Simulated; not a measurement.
# Te4Zr5, BLYP: a self-consistent calculation at fixed positions

Program: an electronic-structure code (development build), plane waves with its own PAW datasets. The cell matches entry 8101423 of the Crystallography Open Database, at 1.031 times its volume per atom.

## Input

Lengths are in Å, energies in eV and positions fractional. Keys for the starting density, mixing and convergence are left out.

```yaml
crystal:
  lattice:
    - [-5.43846871, 5.43846871, 1.94086691]
    - [5.43846871, -5.43846871, 1.94086691]
    - [5.43846871, 5.43846871, -1.94086691]
  atoms:
    - { symbol: Te, position: [0.28206, 0.05132, 0.33338] }
    - { symbol: Te, position: [0.05132, 0.71794, 0.76926] }
    - { symbol: Te, position: [0.71794, 0.94868, 0.66662] }
    - { symbol: Te, position: [0.94868, 0.28206, 0.23074] }
    - { symbol: Zr, position: [0.0, 0.0, 0.0] }
    - { symbol: Zr, position: [0.36773, 0.30885, 0.67658] }
    - { symbol: Zr, position: [0.30885, 0.63227, 0.94112] }
    - { symbol: Zr, position: [0.63227, 0.69115, 0.32342] }
    - { symbol: Zr, position: [0.69115, 0.36773, 0.05888] }
kpoints:
  mp_grid: { grid: [5, 5, 3], shift: [0.5, 0.5, 0.5] }
magnetization:
  spin_polarized: false
scf:
  occupations: { method: fermi_dirac }
  lower_state_search: "off"
hamiltonian:
  pseudopotentials: { kind: paw }
  xc: blyp
basis:
  ecutwfc: 420
```

## Result

- Free energy: -48978.0839 eV per cell, -5442.0093 eV per atom (its zero depends on the PAW datasets)
- Energy extrapolated to zero smearing: -48977.9863 eV per cell
- Valence electrons: 124
- k-points at the start of the run: 38
- Spin: not polarised

Electrons near each atom are the smooth valence density's integral over a sphere (radii in Å: Te 1.40, Zr 1.40). The spheres may overlap, only waves up to 11 Å⁻¹ are summed, and the values aren't ionic charges.

| Atom | Electrons |
|---|---|
| Te 1 | 14.31 |
| Te 2 | 14.31 |
| Te 3 | 14.31 |
| Te 4 | 14.31 |
| Zr 5 | 10.12 |
| Zr 6 | 10.08 |
| Zr 7 | 10.08 |
| Zr 8 | 10.08 |
| Zr 9 | 10.08 |

Long-wave Fourier components of the smooth valence density, as its integral over the cell times exp(-iG·r), in electrons:

| h k l | d, Å | Re | Im |
|---|---|---|---|
| 0 0 1 | 7.691 | 9.91 | 0.00 |
| 1 -1 0 | 7.691 | 9.91 | 0.00 |
| 1 -1 1 | 5.439 | -9.27 | 0.00 |
| 1 -1 -1 | 5.439 | -9.27 | 0.00 |
| 0 0 2 | 3.846 | -23.5 | 0.00 |
| 2 -2 0 | 3.846 | -23.5 | 0.00 |
| 0 1 0 | 3.656 | 8.53 | 0.00 |
| 0 1 -1 | 3.656 | 8.53 | 0.00 |
| 1 0 0 | 3.656 | 8.53 | 0.00 |
| 1 0 -1 | 3.656 | 8.53 | 0.00 |
| 1 -1 2 | 3.440 | 13.9 | 0.00 |
| 1 -1 -2 | 3.440 | -6.61 | 0.00 |
| 2 -2 1 | 3.440 | -6.61 | 0.00 |
| 2 -2 -1 | 3.440 | 13.9 | 0.00 |

This state isn't known to be the ground state.
